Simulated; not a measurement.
# Np2Cl8, a composed functional: a self-consistent calculation at fixed positions

Program: an electronic-structure code (development build), plane waves with its own PAW datasets. The cell matches entry 4031207 of the Crystallography Open Database, at 1.002 times its volume per atom.

## Input

Lengths are in Å, energies in eV and positions fractional. Keys for the starting density, mixing and convergence are left out.

```yaml
crystal:
  lattice:
    - [-4.12712, 4.12712, 3.730416]
    - [4.12712, -4.12712, 3.730416]
    - [4.12712, 4.12712, -3.730416]
  atoms:
    - { symbol: Np, position: [0.125, 0.875, 0.25] }
    - { symbol: Np, position: [0.875, 0.125, 0.75] }
    - { symbol: Cl, position: [0.354, 0.796, 0.558] }
    - { symbol: Cl, position: [0.796, 0.738, 0.442] }
    - { symbol: Cl, position: [0.738, 0.796, 0.942] }
    - { symbol: Cl, position: [0.796, 0.354, 0.058] }
    - { symbol: Cl, position: [0.646, 0.204, 0.442] }
    - { symbol: Cl, position: [0.204, 0.646, 0.942] }
    - { symbol: Cl, position: [0.262, 0.204, 0.058] }
    - { symbol: Cl, position: [0.204, 0.262, 0.558] }
kpoints:
  mp_grid: { grid: [3, 3, 3], shift: [0.0, 0.0, 0.0] }
magnetization:
  spin_polarized: false
scf:
  occupations: { method: fermi_dirac, width: 0.0206 }
  lower_state_search: "off"
hamiltonian:
  pseudopotentials: { kind: paw }
  xc:
    exchange: { pbe: { weight: 1.0, kappa: 1.261, mu: 0.2348 } }
    correlation: { pbe: { weight: 1.0, beta: 0.0508 } }
basis:
  ecutwfc: 420
```

## Result

- Free energy: -37969.6433 eV per cell, -3796.9643 eV per atom (its zero depends on the PAW datasets)
- Energy extrapolated to zero smearing: -37969.6088 eV per cell
- Valence electrons: 86
- k-points at the start of the run: 6
- Spin: not polarised

Electrons near each atom are the smooth valence density's integral over a sphere (radii in Å: Np 1.40, Cl 1.28). The spheres may overlap, only waves up to 11 Å⁻¹ are summed, and the values aren't ionic charges.

| Atom | Electrons |
|---|---|
| Np 1 | 11.98 |
| Np 2 | 11.98 |
| Cl 3 | 6.25 |
| Cl 4 | 6.25 |
| Cl 5 | 6.25 |
| Cl 6 | 6.25 |
| Cl 7 | 6.25 |
| Cl 8 | 6.25 |
| Cl 9 | 6.25 |
| Cl 10 | 6.25 |

Long-wave Fourier components of the smooth valence density, as the integral over the cell of the density times exp(-iG·r), in electrons:

| h k l | d, Å | Re | Im |
|---|---|---|---|
| 0 1 0 | 5.535 | 14.5 | 0.00 |
| 0 1 -1 | 5.535 | -14.5 | 0.00 |
| 1 0 0 | 5.535 | 14.5 | 0.00 |
| 1 0 -1 | 5.535 | 14.5 | 0.00 |
| 1 -1 1 | 4.127 | -23.0 | 0.00 |
| 1 -1 -1 | 4.127 | 23.0 | 0.00 |
| 0 1 1 | 3.309 | 1.57 | 0.00 |
| 0 1 -2 | 3.309 | -1.57 | 0.00 |
| 1 0 1 | 3.309 | -1.57 | 0.00 |
| 1 0 -2 | 3.309 | -1.57 | 0.00 |
| 1 -2 0 | 3.309 | -1.57 | 0.00 |
| 1 -2 1 | 3.309 | -1.57 | 0.00 |
| 2 -1 0 | 3.309 | -1.57 | 0.00 |
| 2 -1 -1 | 3.309 | 1.57 | 0.00 |

This state isn't known to be the ground state.
